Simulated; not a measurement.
# Sm3Pt3Sb3, PBE: a self-consistent calculation at fixed positions

Program: an electronic-structure code (development build), plane waves with its own PAW datasets. The cell is a known structure type with other elements put in, then strained and with its atoms displaced. It was generated, and needn't be a real material.

## Input

Lengths are in Å, energies in eV and positions fractional. Keys for the starting density, mixing and convergence are left out.

```yaml
crystal:
  lattice:
    - [3.855587, 6.645612, -0.013263]
    - [-3.828794, 6.630142, -0.01261]
    - [-0.000359, -0.008229, 4.254705]
  atoms:
    - { symbol: Sm, position: [0.419346, 0.588097, 0.017387] }
    - { symbol: Sm, position: [0.588256, 0.995965, 0.997372] }
    - { symbol: Sm, position: [0.008694, 0.401675, 0.027356] }
    - { symbol: Pt, position: [0.002295, 0.004684, 0.01165] }
    - { symbol: Sb, position: [0.756399, 0.250621, 0.499207] }
    - { symbol: Sb, position: [0.238626, 0.008371, 0.49624] }
    - { symbol: Sb, position: [0.994754, 0.766139, 0.485524] }
    - { symbol: Pt, position: [0.344117, 0.324938, 0.514627] }
    - { symbol: Pt, position: [0.671606, 0.660578, 0.497625] }
kpoints:
  mp_grid: { grid: [3, 3, 4], shift: [0.0, 0.5, 0.5] }
magnetization:
  spin_polarized: false
scf:
  occupations: { method: fermi_dirac }
  lower_state_search: "off"
hamiltonian:
  pseudopotentials: { kind: paw }
  xc: pbe
basis:
  ecutwfc: 420
```

## Result

- Free energy: -81751.0332 eV per cell, -9083.4481 eV per atom (its zero depends on the PAW datasets)
- Energy extrapolated to zero smearing: -81749.8053 eV per cell
- Valence electrons: 147
- k-points at the start of the run: 18
- Spin: not polarised

Electrons near each atom are the smooth valence density's integral over a sphere (radii in Å: Sm 1.40, Pt 1.40, Sb 1.40). The spheres may overlap, only waves up to 11 Å⁻¹ are summed, and the values aren't ionic charges.

| Atom | Electrons |
|---|---|
| Sm 1 | 13.67 |
| Sm 2 | 13.68 |
| Sm 3 | 13.69 |
| Pt 4 | 17.06 |
| Sb 5 | 13.14 |
| Sb 6 | 13.15 |
| Sb 7 | 13.12 |
| Pt 8 | 16.91 |
| Pt 9 | 16.93 |

Long-wave Fourier components of the smooth valence density, as its integral over the cell times exp(-iG·r), in electrons:

| h k l | d, Å | Re | Im |
|---|---|---|---|
| 1 0 0 | 6.662 | 4.14 | 0.86 |
| 0 1 0 | 6.639 | 5.47 | -2.35 |
| 1 1 0 | 6.638 | 4.82 | -2.30 |
| 0 0 1 | 4.255 | -13.7 | -4.30 |
| 1 -1 0 | 3.842 | 19.5 | -1.14 |
| 2 1 0 | 3.841 | 16.3 | -1.34 |
| 1 2 0 | 3.828 | 14.0 | 1.80 |
| 1 0 -1 | 3.589 | 6.63 | 2.02 |
| 1 1 -1 | 3.588 | 8.40 | 0.54 |
| 0 1 -1 | 3.585 | 5.71 | -0.33 |
| 1 0 1 | 3.582 | 7.11 | -4.63 |
| 0 1 1 | 3.579 | 8.88 | 1.38 |
| 1 1 1 | 3.576 | 5.16 | -2.02 |
| 2 0 0 | 3.331 | 9.99 | -0.70 |

This state isn't known to be the ground state.
